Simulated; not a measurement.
# NiAsO4, a composed functional +U: a self-consistent calculation at fixed positions

Program: an electronic-structure code (development build), plane waves with its own PAW datasets. The cell is a known structure type with other elements put in, at an estimated volume. It was generated, and needn't be a real material.

## Input

Lengths are in Å, energies in eV and positions fractional. Keys for the starting density, mixing and convergence are left out.

```yaml
crystal:
  lattice:
    - [-2.39364068, 2.39364068, 3.2436276]
    - [2.39364068, -2.39364068, 3.2436276]
    - [2.39364068, 2.39364068, -3.2436276]
  atoms:
    - { symbol: Ni, position: [0.0, 0.0, 0.0] }
    - { symbol: As, position: [0.25, 0.75, 0.5] }
    - { symbol: O, position: [0.389, 0.35, 0.503] }
    - { symbol: O, position: [0.65, 0.153, 0.039] }
    - { symbol: O, position: [0.847, 0.886, 0.497] }
    - { symbol: O, position: [0.114, 0.611, 0.961] }
kpoints:
  mp_grid: { grid: [5, 5, 5], shift: [0.0, 0.0, 0.0] }
magnetization:
  spin_polarized: false
scf:
  occupations: { method: fermi_dirac }
  lower_state_search: "off"
hamiltonian:
  pseudopotentials: { kind: paw }
  xc:
    exchange: { pbe: { weight: 1.0, kappa: 0.788, mu: 0.1457 } }
    correlation: { pbe: { weight: 1.0, beta: 0.0521 } }
  hubbard:
    projectors: atomic
    sites:
      - { species: Ni, l: d, u_eff: 3.26 }
      - { species: O, l: p, u_eff: 1.3 }
basis:
  ecutwfc: 420
```

## Result

- Free energy: -12872.1637 eV per cell, -2145.3606 eV per atom (its zero depends on the PAW datasets)
- Energy extrapolated to zero smearing: -12872.0746 eV per cell
- Valence electrons: 57
- k-points at the start of the run: 21
- Spin: not polarised

Electrons near each atom are the smooth valence density's integral over a sphere (radii in Å: Ni 1.38, As 1.40, O 0.95). The spheres may overlap, only waves up to 11 Å⁻¹ are summed, and the values aren't ionic charges.

| Atom | Electrons |
|---|---|
| Ni 1 | 18.45 |
| As 2 | 14.02 |
| O 3 | 5.46 |
| O 4 | 5.46 |
| O 5 | 5.46 |
| O 6 | 5.46 |

Eigenvalues of the Hubbard occupation matrices (for one spin):

- Ni 1 3d: 0.59 0.88 0.88 0.98 0.98
- O 3 2p: 0.78 0.84 0.91
- O 4 2p: 0.78 0.84 0.91
- O 5 2p: 0.78 0.84 0.91
- O 6 2p: 0.78 0.84 0.91

Long-wave Fourier components of the smooth valence density, as its integral over the cell times exp(-iG·r), in electrons:

| h k l | d, Å | Re | Im |
|---|---|---|---|
| 0 1 0 | 3.852 | 14.6 | 9.47 |
| 0 1 -1 | 3.852 | 14.6 | -9.47 |
| 1 0 0 | 3.852 | 14.6 | -9.47 |
| 1 0 -1 | 3.852 | 14.6 | 9.47 |
| 0 0 1 | 3.385 | 3.49 | 0.00 |
| 1 -1 0 | 3.385 | 3.49 | 0.00 |
| 1 1 -1 | 3.244 | 5.19 | 0.00 |
| 1 -1 -1 | 2.394 | 6.17 | 0.00 |
| 1 -1 1 | 2.394 | 6.17 | 0.00 |
| 1 1 -2 | 2.342 | 20.0 | 13.9 |
| 2 0 -1 | 2.342 | 20.0 | -13.9 |
| 0 2 -1 | 2.342 | 20.0 | -13.9 |
| 1 1 0 | 2.342 | 20.0 | 13.9 |
| 2 -1 -1 | 2.033 | 12.7 | -8.18 |

This state isn't known to be the ground state.
